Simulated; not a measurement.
# YB6, a composed functional: a self-consistent calculation at fixed positions

Program: an electronic-structure code (development build), plane waves with its own PAW datasets. The cell is strained, with displaced atoms. It was generated, and needn't be a real material.

## Input

Lengths are in Å, energies in eV and positions fractional. Keys for the starting density, mixing and convergence are left out.

```yaml
crystal:
  lattice:
    - [4.010879, 0.073097, -0.023044]
    - [0.073097, 4.031696, -0.011173]
    - [-0.023044, -0.011173, 4.095635]
  atoms:
    - { symbol: "Y", position: [0.986448, 0.012035, 0.961408] }
    - { symbol: B, position: [0.253422, 0.472259, 0.49523] }
    - { symbol: B, position: [0.484504, 0.201859, 0.527943] }
    - { symbol: B, position: [0.741689, 0.501727, 0.53536] }
    - { symbol: B, position: [0.475864, 0.787104, 0.504884] }
    - { symbol: B, position: [0.521862, 0.505761, 0.192225] }
    - { symbol: B, position: [0.464336, 0.509801, 0.795131] }
kpoints:
  mp_grid: { grid: [3, 3, 3], shift: [0, 0, 0] }
magnetization:
  spin_polarized: false
scf:
  occupations: { method: fermi_dirac, width: 0.0251 }
hamiltonian:
  pseudopotentials: { kind: paw }
  xc:
    exchange: pbe
    correlation: pbe
    exx: { coeff: 0.299, omega: 0.22 }
basis:
  ecutwfc: 420
```

## Result

The hybrid ran on the mesh above. Its free energy and density were then corrected to a 5×5×5 mesh, by adding the change that a PBE run showed between the two meshes.

- Free energy: -4786.8108 eV per cell, -683.8301 eV per atom (its zero depends on the PAW datasets)
- Valence electrons: 29
- k-points at the start of the run: 14
- Spin: not polarised

Electrons near each atom are the smooth valence density's integral over a sphere (radii in Å: Y 1.40, B 1.15). The spheres may overlap, only waves up to 11 Å⁻¹ are summed, and the values aren't ionic charges.

| Atom | Electrons |
|---|---|
| Y 1 | 8.73 |
| B 2 | 4.32 |
| B 3 | 4.13 |
| B 4 | 4.05 |
| B 5 | 4.09 |
| B 6 | 3.71 |
| B 7 | 4.28 |

Long-wave Fourier components of the smooth valence density, as its integral over the cell times exp(-iG·r), in electrons:

| h k l | d, Å | Re | Im |
|---|---|---|---|
| 0 0 1 | 4.095 | -0.10 | 2.61 |
| 0 1 0 | 4.030 | -0.17 | -0.64 |
| 1 0 0 | 4.009 | -1.22 | -0.10 |
| 1 1 0 | 2.895 | 6.85 | -0.09 |
| 1 0 -1 | 2.881 | 6.71 | -0.06 |
| 0 1 -1 | 2.880 | 5.65 | -1.07 |
| 0 1 1 | 2.865 | 6.08 | 0.81 |
| 1 0 1 | 2.849 | 6.66 | 1.62 |
| 1 -1 0 | 2.792 | 6.76 | 0.94 |
| 1 1 -1 | 2.377 | 5.06 | -0.86 |
| 1 1 1 | 2.351 | 4.55 | 0.98 |
| 1 -1 -1 | 2.311 | 4.34 | -0.26 |
| 1 -1 1 | 2.302 | 4.07 | 1.47 |
| 0 0 2 | 2.048 | 4.09 | 0.76 |

This state isn't known to be the ground state.
